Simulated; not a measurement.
# Cd6Lu2, r2SCAN: a self-consistent calculation at fixed positions

Program: an electronic-structure code (development build), plane waves with its own PAW datasets. The cell is strained, with displaced atoms. It was generated, and needn't be a real material.

## Input

Lengths are in Å, energies in eV and positions fractional. Keys for the starting density, mixing and convergence are left out.

```yaml
crystal:
  lattice:
    - [3.562718, 5.340681, -0.03293]
    - [3.711422, -5.441637, -0.006422]
    - [0.026296, 0.012025, -4.92491]
  atoms:
    - { symbol: Cd, position: [0.313605, 0.134357, 0.762858] }
    - { symbol: Cd, position: [0.68767, 0.884803, 0.249677] }
    - { symbol: Cd, position: [0.114778, 0.3022, 0.258982] }
    - { symbol: Cd, position: [0.892489, 0.702792, 0.737298] }
    - { symbol: Lu, position: [0.365012, 0.627782, 0.758654] }
    - { symbol: Lu, position: [0.623215, 0.371863, 0.257118] }
    - { symbol: Cd, position: [0.821334, 0.157617, 0.754466] }
    - { symbol: Cd, position: [0.169395, 0.822304, 0.251577] }
kpoints:
  mp_grid: { grid: [3, 3, 4], shift: [0.0, 0.0, 0.0] }
magnetization:
  spin_polarized: false
scf:
  occupations: { method: fermi_dirac }
  lower_state_search: "off"
hamiltonian:
  pseudopotentials: { kind: paw }
  xc: r2scan
basis:
  ecutwfc: 500
```

## Result

- Free energy: -79098.2754 eV per cell, -9887.2844 eV per atom (its zero depends on the PAW datasets)
- Energy extrapolated to zero smearing: -79098.2220 eV per cell
- Valence electrons: 170
- k-points at the start of the run: 19
- Spin: not polarised

Electrons near each atom are the smooth valence density's integral over a sphere (radii in Å: Cd 1.40, Lu 1.40). The spheres may overlap, only waves up to 11 Å⁻¹ are summed, and the values aren't ionic charges.

| Atom | Electrons |
|---|---|
| Cd 1 | 18.78 |
| Cd 2 | 18.77 |
| Cd 3 | 18.78 |
| Cd 4 | 18.78 |
| Lu 5 | 22.71 |
| Lu 6 | 22.71 |
| Cd 7 | 18.74 |
| Cd 8 | 18.75 |

Long-wave Fourier components of the smooth valence density, as its integral over the cell times exp(-iG·r), in electrons:

| h k l | d, Å | Re | Im |
|---|---|---|---|
| 0 1 0 | 6.107 | 1.03 | -0.27 |
| 1 0 0 | 5.952 | -0.63 | -1.23 |
| 1 -1 0 | 5.390 | 5.43 | 1.23 |
| 0 0 1 | 4.925 | -0.39 | -0.09 |
| 0 1 1 | 3.845 | -7.01 | 0.40 |
| 0 1 -1 | 3.822 | 10.1 | -1.16 |
| 1 0 1 | 3.816 | 7.04 | -1.61 |
| 1 0 -1 | 3.773 | -11.1 | -2.75 |
| 1 -1 1 | 3.645 | -7.55 | 2.47 |
| 1 1 0 | 3.636 | 14.3 | 7.01 |
| 1 -1 -1 | 3.626 | 6.65 | 0.77 |
| 1 -2 0 | 3.257 | -3.85 | 6.49 |
| 2 -1 0 | 3.186 | -4.66 | -0.14 |
| 0 2 0 | 3.054 | -37.2 | -1.07 |

This state isn't known to be the ground state.
